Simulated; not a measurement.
# Ni7B2Yb2, r2SCAN: a self-consistent calculation at fixed positions

Program: an electronic-structure code (development build), plane waves with its own PAW datasets. The cell is a crystal's, with a point defect. It was generated, and needn't be a real material.

## Input

Lengths are in Å, energies in eV and positions fractional. Keys for the starting density, mixing and convergence are left out.

```yaml
crystal:
  lattice:
    - [4.907051, -0.111239, 0.1547]
    - [-2.549861, 4.360053, -0.020371]
    - [0.216097, 0.091906, 6.935853]
  atoms:
    - { symbol: Ni, position: [0.488603, 0.974105, 0.231222] }
    - { symbol: Ni, position: [0.041997, 0.532773, 0.210032] }
    - { symbol: Ni, position: [0.007191, 0.509245, 0.796167] }
    - { symbol: Ni, position: [0.495529, 0.50464, 0.8081] }
    - { symbol: Ni, position: [0.48914, 0.062288, 0.784414] }
    - { symbol: Ni, position: [0.373498, 0.717358, 0.47021] }
    - { symbol: Ni, position: [0.665417, 0.341124, 0.507636] }
    - { symbol: B, position: [0.342572, 0.676764, 0.014161] }
    - { symbol: B, position: [0.712493, 0.382122, 0.005356] }
    - { symbol: Yb, position: [0.969928, 0.960028, 0.481915] }
    - { symbol: Yb, position: [0.051125, 0.031397, 0.013701] }
kpoints:
  mp_grid: { grid: [4, 4, 3], shift: [0.0, 0.0, 0.0] }
magnetization:
  spin_polarized: false
scf:
  occupations: { method: fermi_dirac }
  lower_state_search: standard
hamiltonian:
  pseudopotentials: { kind: paw }
  xc: r2scan
basis:
  ecutwfc: 500
```

## Result

- Free energy: -68841.8245 eV per cell, -6258.3477 eV per atom (its zero depends on the PAW datasets)
- Energy extrapolated to zero smearing: -68841.5993 eV per cell
- Valence electrons: 180
- k-points at the start of the run: 26
- Spin: not polarised

Electrons near each atom are the smooth valence density's integral over a sphere (radii in Å: Ni 1.38, B 1.15, Yb 1.40). The spheres may overlap, only waves up to 11 Å⁻¹ are summed, and the values aren't ionic charges.

| Atom | Electrons |
|---|---|
| Ni 1 | 18.47 |
| Ni 2 | 18.40 |
| Ni 3 | 18.19 |
| Ni 4 | 18.22 |
| Ni 5 | 18.12 |
| Ni 6 | 18.09 |
| Ni 7 | 17.79 |
| B 8 | 3.18 |
| B 9 | 2.99 |
| Yb 10 | 22.13 |
| Yb 11 | 22.24 |

Long-wave Fourier components of the smooth valence density, as its integral over the cell times exp(-iG·r), in electrons:

| h k l | d, Å | Re | Im |
|---|---|---|---|
| 0 0 1 | 6.923 | -7.64 | 8.36 |
| 1 -1 0 | 4.342 | -24.1 | -8.58 |
| 0 1 0 | 4.300 | 7.24 | 4.78 |
| 1 0 0 | 4.173 | 0.93 | -7.26 |
| 1 -1 1 | 3.750 | 16.6 | 12.6 |
| 0 1 1 | 3.700 | 14.0 | -27.7 |
| 1 0 1 | 3.686 | 7.85 | -28.1 |
| 1 -1 -1 | 3.611 | -4.92 | -14.1 |
| 0 1 -1 | 3.607 | -12.5 | 8.99 |
| 1 0 -1 | 3.471 | 18.6 | 2.08 |
| 0 0 2 | 3.462 | 3.20 | 17.8 |
| 1 -1 2 | 2.764 | 50.1 | 3.58 |
| 1 0 2 | 2.758 | 27.8 | -5.56 |
| 0 1 2 | 2.735 | 23.4 | -5.80 |

This state isn't known to be the ground state.
